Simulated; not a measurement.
# Co2V2F4O4, a composed functional: a self-consistent calculation at fixed positions

Program: an electronic-structure code (development build), plane waves with its own PAW datasets. The cell is a known structure type with other elements put in, at an estimated volume. It was generated, and needn't be a real material.

## Input

Lengths are in Å, energies in eV and positions fractional. Keys for the starting density, mixing and convergence are left out.

```yaml
crystal:
  lattice:
    - [0.0, 4.58296556, 0.0]
    - [5.50311562, -2.29148278, 0.0]
    - [1.22043294, 0.0, -4.93266778]
  atoms:
    - { symbol: Co, position: [0.18497, 0.0, 0.75] }
    - { symbol: Co, position: [0.81503, 0.0, 0.25] }
    - { symbol: V, position: [0.5, 0.5, 0.0] }
    - { symbol: V, position: [0.0, 0.5, 0.5] }
    - { symbol: F, position: [0.7438, 0.3928, 0.8171] }
    - { symbol: F, position: [0.351, 0.6072, 0.6829] }
    - { symbol: F, position: [0.2562, 0.6072, 0.1829] }
    - { symbol: F, position: [0.649, 0.3928, 0.3171] }
    - { symbol: O, position: [0.1858, 0.1958, 0.0325] }
    - { symbol: O, position: [0.99, 0.8042, 0.4675] }
    - { symbol: O, position: [0.8142, 0.8042, 0.9675] }
    - { symbol: O, position: [0.01, 0.1958, 0.5325] }
kpoints:
  mp_grid: { grid: [4, 4, 4], shift: [0.0, 0.0, 0.0] }
magnetization:
  spin_polarized: false
scf:
  occupations: { method: fermi_dirac }
  lower_state_search: "off"
hamiltonian:
  pseudopotentials: { kind: paw }
  xc:
    exchange: { pbe: { weight: 1.0, kappa: 0.871, mu: 0.207 } }
    correlation: lyp
basis:
  ecutwfc: 420
```

## Result

- Free energy: -21567.5211 eV per cell, -1797.2934 eV per atom (its zero depends on the PAW datasets)
- Energy extrapolated to zero smearing: -21567.3557 eV per cell
- Valence electrons: 112
- k-points at the start of the run: 24
- Spin: not polarised

Electrons near each atom are the smooth valence density's integral over a sphere (radii in Å: Co 1.39, V 1.40, F 0.96, O 0.95). The spheres may overlap, only waves up to 11 Å⁻¹ are summed, and the values aren't ionic charges.

| Atom | Electrons |
|---|---|
| Co 1 | 17.05 |
| Co 2 | 17.05 |
| V 3 | 14.46 |
| V 4 | 14.46 |
| F 5 | 6.83 |
| F 6 | 6.83 |
| F 7 | 6.83 |
| F 8 | 6.83 |
| O 9 | 5.74 |
| O 10 | 5.74 |
| O 11 | 5.74 |
| O 12 | 5.74 |

Long-wave Fourier components of the smooth valence density, as its integral over the cell times exp(-iG·r), in electrons:

| h k l | d, Å | Re | Im |
|---|---|---|---|
| 0 1 0 | 5.342 | -4.29 | 0.00 |
| 1 0 0 | 4.212 | 18.2 | 0.00 |
| 1 -1 0 | 4.212 | 18.2 | 0.00 |
| 1 0 1 | 3.364 | -0.43 | 0.00 |
| 1 -1 -1 | 3.364 | 0.43 | 0.00 |
| 1 0 -1 | 3.063 | -39.1 | 0.00 |
| 1 -1 1 | 3.063 | 39.1 | 0.00 |
| 1 1 0 | 2.812 | 22.6 | 0.00 |
| 1 -2 0 | 2.812 | 22.6 | 0.00 |
| 0 2 0 | 2.671 | 30.2 | 0.00 |
| 1 1 1 | 2.671 | 32.2 | 0.00 |
| 1 -2 -1 | 2.671 | -32.2 | 0.00 |
| 0 1 2 | 2.477 | -18.7 | 0.00 |
| 0 0 2 | 2.466 | -7.09 | 0.00 |

This state isn't known to be the ground state.
